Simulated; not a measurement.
# HgLu, LDA: a self-consistent calculation at fixed positions

Program: an electronic-structure code (development build), plane waves with its own PAW datasets. The cell matches entry 1523433 of the Crystallography Open Database, at 0.975 times its volume per atom.

## Input

Lengths are in Å, energies in eV and positions fractional. Keys for the starting density, mixing and convergence are left out.

```yaml
crystal:
  lattice:
    - [3.576988, 0.0, 0.0]
    - [0.0, 3.576988, 0.0]
    - [0.0, 0.0, 3.576988]
  atoms:
    - { symbol: Hg, position: [0.0, 0.0, 0.0] }
    - { symbol: Lu, position: [0.5, 0.5, 0.5] }
kpoints:
  mp_grid: { grid: [5, 5, 5], shift: [0.0, 0.0, 0.0] }
magnetization:
  spin_polarized: false
scf:
  occupations: { method: fermi_dirac, width: 0.0167 }
  lower_state_search: "off"
hamiltonian:
  pseudopotentials: { kind: paw }
  xc: lda
basis:
  ecutwfc: 420
```

## Result

- Free energy: -28016.4555 eV per cell, -14008.2277 eV per atom (its zero depends on the PAW datasets)
- Energy extrapolated to zero smearing: -28016.4510 eV per cell
- Valence electrons: 45
- k-points at the start of the run: 10
- Spin: not polarised

Electrons near each atom are the smooth valence density's integral over a sphere (radii in Å: Hg 1.40, Lu 1.40). The spheres may overlap, only waves up to 11 Å⁻¹ are summed, and the values aren't ionic charges.

| Atom | Electrons |
|---|---|
| Hg 1 | 18.77 |
| Lu 2 | 22.86 |

Long-wave Fourier components of the smooth valence density, as its integral over the cell times exp(-iG·r), in electrons:

| h k l | d, Å | Re | Im |
|---|---|---|---|
| 0 0 1 | 3.577 | -4.57 | 0.00 |
| 0 1 0 | 3.577 | -4.57 | 0.00 |
| 1 0 0 | 3.577 | -4.57 | 0.00 |
| 0 1 1 | 2.529 | 25.9 | 0.00 |
| 0 1 -1 | 2.529 | 25.9 | 0.00 |
| 1 0 1 | 2.529 | 25.9 | 0.00 |
| 1 0 -1 | 2.529 | 25.9 | 0.00 |
| 1 1 0 | 2.529 | 25.9 | 0.00 |
| 1 -1 0 | 2.529 | 25.9 | 0.00 |
| 1 1 1 | 2.065 | -4.97 | 0.00 |
| 1 1 -1 | 2.065 | -4.97 | 0.00 |
| 1 -1 1 | 2.065 | -4.97 | 0.00 |
| 1 -1 -1 | 2.065 | -4.97 | 0.00 |
| 0 0 2 | 1.788 | 17.4 | 0.00 |

This state isn't known to be the ground state.
